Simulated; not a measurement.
# N16Zn8Ge8, a composed functional: a self-consistent calculation at fixed positions

Program: an electronic-structure code (development build), plane waves with its own PAW datasets. The cell is disordered. It was generated, and needn't be a real material.

## Input

Lengths are in Å, energies in eV and positions fractional. Keys for the starting density, mixing and convergence are left out.

```yaml
crystal:
  lattice:
    - [6.467636, -0.123749, -4.690208]
    - [-1.072165, 7.480117, -1.164753]
    - [1.349794, -0.096412, 6.789539]
  atoms:
    - { symbol: "N", position: [0.205789, 0.436486, 0.362858] }
    - { symbol: "N", position: [0.32714, 0.653472, 0.076485] }
    - { symbol: "N", position: [0.341325, 0.0325, 0.441601] }
    - { symbol: "N", position: [0.780894, 0.045764, 0.548188] }
    - { symbol: "N", position: [0.671013, 0.657819, 0.115353] }
    - { symbol: "N", position: [0.105253, 0.709475, 0.096257] }
    - { symbol: "N", position: [0.381946, 0.880062, 0.804347] }
    - { symbol: "N", position: [0.986714, 0.727609, 0.285176] }
    - { symbol: Zn, position: [0.562252, 0.393991, 0.151943] }
    - { symbol: Zn, position: [0.308715, 0.162274, 0.820252] }
    - { symbol: Zn, position: [0.520507, 0.508688, 0.500221] }
    - { symbol: Zn, position: [0.156782, 0.388122, 0.009153] }
    - { symbol: Zn, position: [0.589781, 0.319698, 0.789496] }
    - { symbol: Zn, position: [0.046079, 0.318602, 0.568808] }
    - { symbol: Zn, position: [0.266875, 0.937224, 0.053369] }
    - { symbol: Zn, position: [0.854206, 0.599586, 0.462729] }
    - { symbol: Ge, position: [0.295753, 0.745437, 0.452457] }
    - { symbol: Ge, position: [0.582717, 0.790667, 0.36977] }
    - { symbol: Ge, position: [0.919462, 0.870628, 0.781595] }
    - { symbol: Ge, position: [0.610754, 0.066305, 0.186245] }
    - { symbol: Ge, position: [0.401328, 0.58779, 0.796311] }
    - { symbol: Ge, position: [0.899045, 0.407673, 0.144086] }
    - { symbol: Ge, position: [0.849807, 0.549303, 0.818812] }
    - { symbol: Ge, position: [0.608233, 0.981177, 0.730772] }
    - { symbol: "N", position: [0.745643, 0.336907, 0.497325] }
    - { symbol: "N", position: [0.09029, 0.944034, 0.237428] }
    - { symbol: "N", position: [0.822178, 0.798415, 0.029358] }
    - { symbol: "N", position: [0.925931, 0.128348, 0.002446] }
    - { symbol: "N", position: [0.829731, 0.894447, 0.329598] }
    - { symbol: "N", position: [0.119873, 0.593137, 0.796586] }
    - { symbol: "N", position: [0.129646, 0.775874, 0.647091] }
    - { symbol: "N", position: [0.518013, 0.201612, 0.435586] }
kpoints:
  mp_grid: { grid: [3, 3, 3], shift: [0.0, 0.5, 0.0] }
magnetization:
  spin_polarized: false
scf:
  occupations: { method: fermi_dirac }
  lower_state_search: "off"
hamiltonian:
  pseudopotentials: { kind: paw }
  xc: { exchange: rpbe, correlation: none }
basis:
  ecutwfc: 420
```

## Result

- Free energy: -66349.1174 eV per cell, -2073.4099 eV per atom (its zero depends on the PAW datasets)
- Energy extrapolated to zero smearing: -66348.8934 eV per cell
- Valence electrons: 288
- k-points at the start of the run: 14
- Spin: not polarised

Electrons near each atom are the smooth valence density's integral over a sphere (radii in Å: N 1.02, Zn 1.40, Ge 1.40). The spheres may overlap, only waves up to 11 Å⁻¹ are summed, and the values aren't ionic charges.

| Atom | Electrons |
|---|---|
| N 1 | 4.60 |
| N 2 | 4.69 |
| N 3 | 4.56 |
| N 4 | 4.60 |
| N 5 | 4.62 |
| N 6 | 4.69 |
| N 7 | 4.72 |
| N 8 | 4.60 |
| Zn 9 | 11.43 |
| Zn 10 | 11.26 |
| Zn 11 | 11.56 |
| Zn 12 | 11.27 |
| Zn 13 | 11.50 |
| Zn 14 | 11.12 |
| Zn 15 | 11.37 |
| Zn 16 | 11.62 |
| Ge 17 | 13.14 |
| Ge 18 | 13.23 |
| Ge 19 | 13.05 |
| Ge 20 | 12.85 |
| Ge 21 | 12.92 |
| Ge 22 | 13.01 |
| Ge 23 | 13.25 |
| Ge 24 | 12.98 |
| N 25 | 4.66 |
| N 26 | 4.42 |
| N 27 | 4.53 |
| N 28 | 4.48 |
| N 29 | 4.54 |
| N 30 | 4.70 |
| N 31 | 4.60 |
| N 32 | 4.57 |

Long-wave Fourier components of the smooth valence density, as the integral over the cell of the density times exp(-iG·r), in electrons:

| h k l | d, Å | Re | Im |
|---|---|---|---|
| 0 1 0 | 7.439 | -18.7 | 22.4 |
| 1 0 0 | 7.195 | -14.0 | 10.8 |
| 1 0 -1 | 6.166 | 5.12 | -11.7 |
| 0 0 1 | 6.125 | 2.40 | 8.30 |
| 1 -1 0 | 5.555 | -20.4 | -10.7 |
| 0 1 -1 | 5.366 | -2.29 | -12.6 |
| 1 1 -1 | 5.041 | 8.60 | 6.57 |
| 1 1 0 | 4.859 | -7.25 | 4.50 |
| 1 -1 -1 | 4.500 | -1.63 | -21.8 |
| 0 1 1 | 4.275 | 7.10 | -13.3 |
| 2 0 -1 | 3.935 | 12.4 | 1.61 |
| 1 0 1 | 3.903 | 18.9 | -8.72 |
| 1 -1 1 | 3.814 | 3.45 | -1.98 |
| 0 2 0 | 3.720 | 14.4 | 21.1 |

This state isn't known to be the ground state.
